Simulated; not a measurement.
# F6CsBr, PBE: a self-consistent calculation at fixed positions

Program: an electronic-structure code (development build), plane waves with its own PAW datasets. The cell is strained, with displaced atoms. It was generated, and needn't be a real material.

## Input

Lengths are in Å, energies in eV and positions fractional. Keys for the starting density, mixing and convergence are left out.

```yaml
crystal:
  lattice:
    - [5.221319, 0.086827, 0.002844]
    - [-0.504889, 5.044085, -0.009582]
    - [-0.599368, -0.664277, 5.436214]
  atoms:
    - { symbol: F, position: [0.076231, 0.81393, 0.700742] }
    - { symbol: F, position: [0.709179, 0.074753, 0.79851] }
    - { symbol: F, position: [0.816127, 0.713867, 0.093641] }
    - { symbol: F, position: [0.9262, 0.209154, 0.286956] }
    - { symbol: F, position: [0.288716, 0.913079, 0.197809] }
    - { symbol: F, position: [0.196231, 0.296549, 0.915385] }
    - { symbol: Cs, position: [0.500022, 0.493938, 0.49094] }
    - { symbol: Br, position: [0.001122, 0.005305, 0.013664] }
kpoints:
  mp_grid: { grid: [4, 4, 4], shift: [0.5, 0.5, 0.0] }
magnetization:
  spin_polarized: false
scf:
  occupations: { method: fermi_dirac, width: 0.0487 }
  lower_state_search: "off"
hamiltonian:
  pseudopotentials: { kind: paw }
  xc: pbe
basis:
  ecutwfc: 420
```

## Result

- Free energy: -13299.4664 eV per cell, -1662.4333 eV per atom (its zero depends on the PAW datasets)
- Energy extrapolated to zero smearing: -13299.4664 eV per cell
- Valence electrons: 58
- k-points at the start of the run: 32
- Spin: not polarised

Electrons near each atom are the smooth valence density's integral over a sphere (radii in Å: F 0.96, Cs 1.40, Br 1.40). The spheres may overlap, only waves up to 11 Å⁻¹ are summed, and the values aren't ionic charges.

| Atom | Electrons |
|---|---|
| F 1 | 6.63 |
| F 2 | 6.66 |
| F 3 | 6.69 |
| F 4 | 6.69 |
| F 5 | 6.68 |
| F 6 | 6.66 |
| Cs 7 | 6.69 |
| Br 8 | 7.31 |

Long-wave Fourier components of the smooth valence density, as its integral over the cell times exp(-iG·r), in electrons:

| h k l | d, Å | Re | Im |
|---|---|---|---|
| 0 0 1 | 5.435 | 10.2 | -1.03 |
| 1 0 0 | 5.166 | 11.8 | -0.36 |
| 0 1 0 | 5.014 | 10.8 | -0.12 |
| 1 0 -1 | 3.993 | 8.03 | 0.30 |
| 0 1 -1 | 3.931 | 6.86 | -1.13 |
| 1 -1 0 | 3.785 | 7.44 | -0.01 |
| 1 0 1 | 3.538 | 7.06 | -0.79 |
| 0 1 1 | 3.481 | 7.19 | 0.64 |
| 1 1 0 | 3.436 | 6.53 | 0.37 |
| 1 1 -1 | 3.146 | 5.55 | 0.33 |
| 1 -1 1 | 3.111 | 4.18 | 0.99 |
| 1 -1 -1 | 3.102 | 5.37 | 0.38 |
| 0 0 2 | 2.718 | -8.33 | -1.17 |
| 1 1 1 | 2.711 | -25.8 | 0.23 |

This state isn't known to be the ground state.
